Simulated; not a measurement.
# Sm2S2, PBEsol: a self-consistent calculation at fixed positions

Program: an electronic-structure code (development build), plane waves with its own PAW datasets. The cell is a known structure type with other elements put in, at an estimated volume. It was generated, and needn't be a real material.

## Input

Lengths are in Å, energies in eV and positions fractional. Keys for the starting density, mixing and convergence are left out.

```yaml
crystal:
  lattice:
    - [6.05361685, 3.02680843, 3.02680843]
    - [3.02680843, 6.05361685, 3.02680843]
    - [3.02680843, 3.02680843, 6.05361685]
  atoms:
    - { symbol: Sm, position: [0.0, 0.0, 0.0], spin: 6.0 }
    - { symbol: Sm, position: [0.5, 0.5, 0.5], spin: 6.0 }
    - { symbol: S, position: [0.25, 0.25, 0.25] }
    - { symbol: S, position: [0.75, 0.75, 0.75] }
kpoints:
  mp_grid: { grid: [5, 5, 5], shift: [0.0, 0.0, 0.0] }
magnetization:
  spin_polarized: true
scf:
  occupations: { method: fermi_dirac, width: 0.016 }
hamiltonian:
  pseudopotentials: { kind: paw }
  xc: pbesol
basis:
  ecutwfc: 420
```

## Result

- Free energy: -18067.6746 eV per cell, -4516.9187 eV per atom (its zero depends on the PAW datasets)
- Energy extrapolated to zero smearing: -18067.6603 eV per cell
- Valence electrons: 44
- k-points at the start of the run: 19
- Spin: collinear
- Total spin moment of the cell: about 11.9 μB

Electrons near each atom are the smooth valence density's integral over a sphere (radii in Å: Sm 1.40, S 1.32). The spheres may overlap, only waves up to 11 Å⁻¹ are summed, and the values aren't ionic charges. The spin moments are the program's own, from other spheres that don't overlap.

| Atom | Electrons | Spin moment, μB |
|---|---|---|
| Sm 1 | 13.70 | 5.71 |
| Sm 2 | 13.70 | 5.71 |
| S 3 | 5.30 | -0.07 |
| S 4 | 5.30 | -0.07 |

Long-wave Fourier components of the smooth valence density, as its integral over the cell times exp(-iG·r), in electrons:

| h k l | d, Å | Re | Im |
|---|---|---|---|
| 2 2 2 | 3.495 | 13.3 | 0.00 |
| 1 0 1 | 3.495 | 13.3 | 0.00 |
| 1 1 0 | 3.495 | 13.3 | 0.00 |
| 0 1 1 | 3.495 | 13.3 | 0.00 |
| 2 1 1 | 3.027 | 23.1 | 0.00 |
| 1 1 2 | 3.027 | 23.1 | 0.00 |
| 1 2 1 | 3.027 | 23.1 | 0.00 |
| 3 2 3 | 2.140 | 13.8 | 0.00 |
| 3 3 2 | 2.140 | 13.8 | 0.00 |
| 2 3 3 | 2.140 | 13.8 | 0.00 |
| 0 1 -1 | 2.140 | 13.8 | 0.00 |
| 1 0 -1 | 2.140 | 13.8 | 0.00 |
| 1 -1 0 | 2.140 | 13.8 | 0.00 |
| 4 3 3 | 1.825 | 8.01 | 0.00 |

This state isn't known to be the ground state. An open f shell has many self-consistent states, and a run often ends in a higher one.
